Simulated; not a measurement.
# F4S4Hg6, r2SCAN: a self-consistent calculation at fixed positions

Program: an electronic-structure code (development build), plane waves with its own PAW datasets. The cell is strained, with displaced atoms. It was generated, and needn't be a real material.

## Input

Lengths are in Å, energies in eV and positions fractional. Keys for the starting density, mixing and convergence are left out.

```yaml
crystal:
  lattice:
    - [-4.100041, 4.073847, 4.131646]
    - [4.053166, -4.016101, 4.027025]
    - [4.129544, 4.045603, -4.0739]
  atoms:
    - { symbol: F, position: [0.087597, 0.086284, 0.070139] }
    - { symbol: F, position: [0.502351, 0.008663, 0.443878] }
    - { symbol: F, position: [0.422717, 0.493455, 0.002385] }
    - { symbol: F, position: [0.983765, 0.418219, 0.496428] }
    - { symbol: S, position: [0.562564, 0.565375, 0.584321] }
    - { symbol: S, position: [0.489052, 0.998719, 0.919368] }
    - { symbol: S, position: [0.938255, 0.488958, 0.998363] }
    - { symbol: S, position: [0.010376, 0.926195, 0.509676] }
    - { symbol: Hg, position: [0.24577, 0.572877, 0.32101] }
    - { symbol: Hg, position: [0.753899, 0.922332, 0.164151] }
    - { symbol: Hg, position: [0.321577, 0.238775, 0.568664] }
    - { symbol: Hg, position: [0.16786, 0.724353, 0.917172] }
    - { symbol: Hg, position: [0.595382, 0.332363, 0.268052] }
    - { symbol: Hg, position: [0.926399, 0.186733, 0.749196] }
kpoints:
  mp_grid: { grid: [3, 3, 3], shift: [0.5, 0.5, 0.5] }
magnetization:
  spin_polarized: false
scf:
  occupations: { method: fermi_dirac }
  lower_state_search: "off"
hamiltonian:
  pseudopotentials: { kind: paw }
  xc: r2scan
basis:
  ecutwfc: 500
```

## Result

- Free energy: -89829.5429 eV per cell, -6416.3959 eV per atom (its zero depends on the PAW datasets)
- Energy extrapolated to zero smearing: -89829.5429 eV per cell
- Valence electrons: 172
- k-points at the start of the run: 14
- Spin: not polarised

Electrons near each atom are the smooth valence density's integral over a sphere (radii in Å: F 0.96, S 1.32, Hg 1.40). The spheres may overlap, only waves up to 11 Å⁻¹ are summed, and the values aren't ionic charges.

| Atom | Electrons |
|---|---|
| F 1 | 6.66 |
| F 2 | 6.66 |
| F 3 | 6.66 |
| F 4 | 6.67 |
| S 5 | 5.46 |
| S 6 | 5.36 |
| S 7 | 5.70 |
| S 8 | 5.40 |
| Hg 9 | 18.63 |
| Hg 10 | 18.51 |
| Hg 11 | 18.68 |
| Hg 12 | 18.63 |
| Hg 13 | 18.52 |
| Hg 14 | 18.67 |

Long-wave Fourier components of the smooth valence density, as its integral over the cell times exp(-iG·r), in electrons:

| h k l | d, Å | Re | Im |
|---|---|---|---|
| 1 0 -1 | 5.811 | 1.02 | -16.1 |
| 1 0 0 | 5.796 | 2.81 | -16.0 |
| 0 0 1 | 5.784 | -1.44 | -14.9 |
| 0 1 0 | 5.744 | -3.80 | -19.0 |
| 1 -1 0 | 5.742 | -3.70 | 16.9 |
| 0 1 -1 | 5.714 | -1.85 | 18.2 |
| 1 -1 -1 | 4.091 | -7.21 | 7.31 |
| 1 1 -1 | 4.079 | -11.1 | 5.08 |
| 1 -1 1 | 4.059 | -8.60 | 4.19 |
| 2 0 -1 | 3.354 | 17.7 | -33.4 |
| 1 0 -2 | 3.348 | -20.1 | -27.9 |
| 2 -1 -1 | 3.347 | -17.1 | 33.2 |
| 1 0 1 | 3.339 | 21.0 | 27.4 |
| 0 1 1 | 3.338 | 15.4 | 31.6 |

This state isn't known to be the ground state.
